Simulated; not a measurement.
# Ba2F12Pb2, a composed functional: a self-consistent calculation at fixed positions

Program: an electronic-structure code (development build), plane waves with its own PAW datasets. The cell is a known structure type with other elements put in, at an estimated volume. It was generated, and needn't be a real material.

## Input

Lengths are in Å, energies in eV and positions fractional. Keys for the starting density, mixing and convergence are left out.

```yaml
crystal:
  lattice:
    - [5.363324, 0.0, 0.0]
    - [0.0, 5.363324, 0.0]
    - [0.0, 0.0, 9.223682]
  atoms:
    - { symbol: Ba, position: [0.0, 0.0, 0.0] }
    - { symbol: Ba, position: [0.0, 0.0, 0.5] }
    - { symbol: F, position: [0.196, 0.196, 0.25] }
    - { symbol: F, position: [0.804, 0.196, 0.75] }
    - { symbol: F, position: [0.804, 0.804, 0.25] }
    - { symbol: F, position: [0.196, 0.804, 0.75] }
    - { symbol: F, position: [0.804, 0.804, 0.75] }
    - { symbol: F, position: [0.196, 0.804, 0.25] }
    - { symbol: F, position: [0.196, 0.196, 0.75] }
    - { symbol: F, position: [0.804, 0.196, 0.25] }
    - { symbol: F, position: [0.0, 0.5, 0.5] }
    - { symbol: F, position: [0.5, 0.0, 0.0] }
    - { symbol: F, position: [0.5, 0.5, 0.0] }
    - { symbol: F, position: [0.5, 0.5, 0.5] }
    - { symbol: Pb, position: [0.5, 0.5, 0.25] }
    - { symbol: Pb, position: [0.5, 0.5, 0.75] }
kpoints:
  mp_grid: { grid: [4, 4, 2], shift: [0.5, 0.5, 0.5] }
magnetization:
  spin_polarized: false
scf:
  occupations: { method: fermi_dirac }
  lower_state_search: "off"
hamiltonian:
  pseudopotentials: { kind: paw }
  xc: { exchange: r2scan, correlation: pbesol }
basis:
  ecutwfc: 500
```

## Result

- Free energy: -45559.6879 eV per cell, -2847.4805 eV per atom (its zero depends on the PAW datasets)
- Energy extrapolated to zero smearing: -45559.5898 eV per cell
- Valence electrons: 132
- k-points at the start of the run: 3
- Spin: not polarised

Electrons near each atom are the smooth valence density's integral over a sphere (radii in Å: Ba 1.40, F 0.96, Pb 1.40). The spheres may overlap, only waves up to 11 Å⁻¹ are summed, and the values aren't ionic charges.

| Atom | Electrons |
|---|---|
| Ba 1 | 7.33 |
| Ba 2 | 7.33 |
| F 3 | 6.67 |
| F 4 | 6.67 |
| F 5 | 6.67 |
| F 6 | 6.67 |
| F 7 | 6.67 |
| F 8 | 6.67 |
| F 9 | 6.67 |
| F 10 | 6.67 |
| F 11 | 6.66 |
| F 12 | 6.66 |
| F 13 | 6.68 |
| F 14 | 6.68 |
| Pb 15 | 11.60 |
| Pb 16 | 11.60 |

Long-wave Fourier components of the smooth valence density, as the integral over the cell of the density times exp(-iG·r), in electrons:

| h k l | d, Å | Re | Im |
|---|---|---|---|
| 0 1 0 | 5.363 | -3.83 | 0.00 |
| 1 0 0 | 5.363 | -3.83 | 0.00 |
| 0 1 1 | 4.636 | 13.3 | 0.00 |
| 0 1 -1 | 4.636 | 13.3 | 0.00 |
| 1 0 1 | 4.636 | -13.3 | 0.00 |
| 1 0 -1 | 4.636 | -13.3 | 0.00 |
| 0 0 2 | 4.612 | -33.8 | 0.00 |
| 1 1 0 | 3.792 | 32.6 | 0.00 |
| 1 -1 0 | 3.792 | 32.6 | 0.00 |
| 0 1 2 | 3.497 | -1.76 | 0.00 |
| 0 1 -2 | 3.497 | -1.76 | 0.00 |
| 1 0 2 | 3.497 | -1.76 | 0.00 |
| 1 0 -2 | 3.497 | -1.76 | 0.00 |
| 1 1 2 | 2.929 | -12.4 | 0.00 |

This state isn't known to be the ground state.
